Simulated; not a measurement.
# Se4As4I4, a composed functional: a self-consistent calculation at fixed positions

Program: an electronic-structure code (development build), plane waves with its own PAW datasets. The cell is a crystal's, with a point defect. It was generated, and needn't be a real material.

## Input

Lengths are in Å, energies in eV and positions fractional. Keys for the starting density, mixing and convergence are left out.

```yaml
crystal:
  lattice:
    - [9.071143, -0.092324, 0.139516]
    - [-0.043755, 4.117572, -0.018712]
    - [-0.523129, -0.036674, 9.706088]
  atoms:
    - { symbol: Se, position: [0.096161, 0.035956, 0.164982] }
    - { symbol: As, position: [0.40459, 0.550382, 0.316305] }
    - { symbol: Se, position: [0.912043, 0.955912, 0.813399] }
    - { symbol: Se, position: [0.59618, 0.488776, 0.669614] }
    - { symbol: I, position: [0.254302, 0.477311, 0.913792] }
    - { symbol: I, position: [0.226987, 0.992994, 0.566135] }
    - { symbol: I, position: [0.739822, 0.49543, 0.076729] }
    - { symbol: I, position: [0.776935, 0.990012, 0.433637] }
    - { symbol: Se, position: [0.351659, 0.146378, 0.147707] }
    - { symbol: As, position: [0.151277, 0.671802, 0.365108] }
    - { symbol: As, position: [0.650372, 0.843664, 0.879881] }
    - { symbol: As, position: [0.877871, 0.375127, 0.629962] }
kpoints:
  mp_grid: { grid: [2, 5, 2], shift: [0.0, 0.0, 0.0] }
magnetization:
  spin_polarized: false
scf:
  occupations: { method: fermi_dirac, width: 0.1353 }
  lower_state_search: "off"
hamiltonian:
  pseudopotentials: { kind: paw }
  xc: { exchange: pbe, correlation: lyp }
basis:
  ecutwfc: 420
```

## Result

- Free energy: -71334.2249 eV per cell, -5944.5187 eV per atom (its zero depends on the PAW datasets)
- Energy extrapolated to zero smearing: -71334.1852 eV per cell
- Valence electrons: 192
- k-points at the start of the run: 12
- Spin: not polarised

Electrons near each atom are the smooth valence density's integral over a sphere (radii in Å: Se 1.40, As 1.40, I 1.40). The spheres may overlap, only waves up to 11 Å⁻¹ are summed, and the values aren't ionic charges.

| Atom | Electrons |
|---|---|
| Se 1 | 14.95 |
| As 2 | 14.00 |
| Se 3 | 14.94 |
| Se 4 | 14.87 |
| I 5 | 15.07 |
| I 6 | 15.15 |
| I 7 | 15.12 |
| I 8 | 15.11 |
| Se 9 | 15.00 |
| As 10 | 14.10 |
| As 11 | 13.88 |
| As 12 | 13.81 |

Long-wave Fourier components of the smooth valence density, as the integral over the cell of the density times exp(-iG·r), in electrons:

| h k l | d, Å | Re | Im |
|---|---|---|---|
| 0 0 1 | 9.713 | -0.50 | -0.63 |
| 1 0 0 | 9.064 | 5.82 | -2.51 |
| 1 0 -1 | 6.758 | 26.7 | -3.51 |
| 1 0 1 | 6.503 | -40.5 | 3.63 |
| 0 0 2 | 4.856 | -4.49 | -3.79 |
| 2 0 0 | 4.532 | -42.6 | -0.28 |
| 1 0 -2 | 4.351 | 0.46 | 5.22 |
| 1 0 2 | 4.213 | 3.42 | 4.44 |
| 2 0 -1 | 4.169 | -4.24 | -7.49 |
| 0 1 0 | 4.117 | 1.09 | 4.40 |
| 2 0 1 | 4.048 | 0.19 | 1.05 |
| 0 1 -1 | 3.802 | -2.09 | 0.00 |
| 0 1 1 | 3.779 | -5.11 | -8.37 |
| 1 -1 0 | 3.779 | 30.9 | -2.58 |

This state isn't known to be the ground state.
